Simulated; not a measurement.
# LiCl, a composed functional: a self-consistent calculation at fixed positions

Program: an electronic-structure code (development build), plane waves with its own PAW datasets. The cell is a known structure type with other elements put in, then strained and with its atoms displaced. It was generated, and needn't be a real material.

## Input

Lengths are in Å, energies in eV and positions fractional. Keys for the starting density, mixing and convergence are left out.

```yaml
crystal:
  lattice:
    - [-0.007213, 2.710263, 2.698269]
    - [2.750332, 0.006631, 2.684425]
    - [2.773557, 2.719643, -0.016594]
  atoms:
    - { symbol: Li, position: [0.081616, 0.968012, 0.965862] }
    - { symbol: Cl, position: [0.565488, 0.42752, 0.478793] }
kpoints:
  mp_grid: { grid: [6, 6, 6], shift: [0.5, 0.0, 0.5] }
magnetization:
  spin_polarized: false
scf:
  occupations: { method: fermi_dirac }
  lower_state_search: "off"
hamiltonian:
  pseudopotentials: { kind: paw }
  xc: { exchange: { pbe: 0.87, rpbe: 0.13 }, correlation: lyp }
basis:
  ecutwfc: 420
```

## Result

- Free energy: -1289.7786 eV per cell, -644.8893 eV per atom (its zero depends on the PAW datasets)
- Energy extrapolated to zero smearing: -1289.7786 eV per cell
- Valence electrons: 10
- k-points at the start of the run: 108
- Spin: not polarised

Electrons near each atom are the smooth valence density's integral over a sphere (radii in Å: Li 1.40, Cl 1.28). The spheres may overlap, only waves up to 11 Å⁻¹ are summed, and the values aren't ionic charges.

| Atom | Electrons |
|---|---|
| Li 1 | 2.43 |
| Cl 2 | 6.22 |

Long-wave Fourier components of the smooth valence density, as its integral over the cell times exp(-iG·r), in electrons:

| h k l | d, Å | Re | Im |
|---|---|---|---|
| 0 0 1 | 3.166 | -1.99 | -0.11 |
| 1 0 0 | 3.151 | -1.88 | 0.61 |
| 1 1 1 | 3.140 | -1.89 | -0.87 |
| 0 1 0 | 3.130 | -1.57 | -1.31 |
| 0 1 1 | 2.765 | 4.18 | 2.43 |
| 1 0 1 | 2.712 | 4.54 | -1.33 |
| 1 1 0 | 2.700 | 4.61 | -0.40 |
| 1 0 -1 | 1.943 | 2.15 | -1.61 |
| 1 1 2 | 1.942 | 2.63 | 0.55 |
| 1 -1 0 | 1.931 | 1.89 | -1.88 |
| 1 2 1 | 1.921 | 2.40 | 0.84 |
| 0 1 -1 | 1.914 | 2.55 | 0.34 |
| 2 1 1 | 1.912 | 2.31 | -1.10 |
| 0 1 2 | 1.669 | 0.65 | 0.42 |

This state isn't known to be the ground state.
